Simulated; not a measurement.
# Pt2Ti2, a composed functional: a self-consistent calculation at fixed positions

Program: an electronic-structure code (development build), plane waves with its own PAW datasets. The cell is a known structure type with other elements put in, at an estimated volume. It was generated, and needn't be a real material.

## Input

Lengths are in Å, energies in eV and positions fractional. Keys for the starting density, mixing and convergence are left out.

```yaml
crystal:
  lattice:
    - [4.98248835, 0.0, 0.0]
    - [0.0, 4.4055232, 0.0]
    - [-0.42071207, 0.0, 3.07927614]
  atoms:
    - { symbol: Pt, position: [0.6752, 0.25, 0.0372] }
    - { symbol: Pt, position: [0.3248, 0.75, 0.9628] }
    - { symbol: Ti, position: [0.2164, 0.25, 0.4176], spin: 1.0 }
    - { symbol: Ti, position: [0.7836, 0.75, 0.5824], spin: 1.0 }
kpoints:
  mp_grid: { grid: [2, 2, 4], shift: [0, 0, 0] }
magnetization:
  spin_polarized: true
scf:
  occupations: { method: fermi_dirac, width: 0.0101 }
hamiltonian:
  pseudopotentials: { kind: paw }
  xc: { preset: r2scan0, exx: 0.221 }
basis:
  ecutwfc: 500
```

## Result

The hybrid ran on the mesh above. Its free energy and density were then corrected to a 4×4×6 mesh, by adding the change that an r2SCAN run showed between the two meshes.

- Free energy: -30077.2925 eV per cell, -7519.3231 eV per atom (its zero depends on the PAW datasets)
- Valence electrons: 60
- k-points at the start of the run: 12
- Spin: collinear, with every site's spin moment under 0.01 μB

Electrons near each atom are the smooth valence density's integral over a sphere (radii in Å: Pt 1.40, Ti 1.40). The spheres may overlap, only waves up to 11 Å⁻¹ are summed, and the values aren't ionic charges.

| Atom | Electrons |
|---|---|
| Pt 1 | 17.17 |
| Pt 2 | 17.17 |
| Ti 3 | 10.73 |
| Ti 4 | 10.73 |

Long-wave Fourier components of the smooth valence density, as the integral over the cell of the density times exp(-iG·r), in electrons:

| h k l | d, Å | Re | Im |
|---|---|---|---|
| 1 0 0 | 4.937 | -9.38 | 0.00 |
| 1 1 0 | 3.287 | 5.99 | 0.00 |
| 1 -1 0 | 3.287 | -5.99 | 0.00 |
| 0 0 1 | 3.079 | 9.07 | 0.00 |
| 1 0 -1 | 2.788 | -8.93 | 0.00 |
| 0 1 1 | 2.524 | -10.3 | 0.00 |
| 0 1 -1 | 2.524 | 10.3 | 0.00 |
| 2 0 0 | 2.468 | -21.3 | 0.00 |
| 1 0 1 | 2.467 | -12.0 | 0.00 |
| 1 1 -1 | 2.356 | 23.4 | 0.00 |
| 1 -1 -1 | 2.356 | -23.4 | 0.00 |
| 0 2 0 | 2.203 | -25.5 | 0.00 |
| 2 1 0 | 2.153 | -15.7 | 0.00 |
| 2 -1 0 | 2.153 | 15.7 | 0.00 |

This state isn't known to be the ground state.
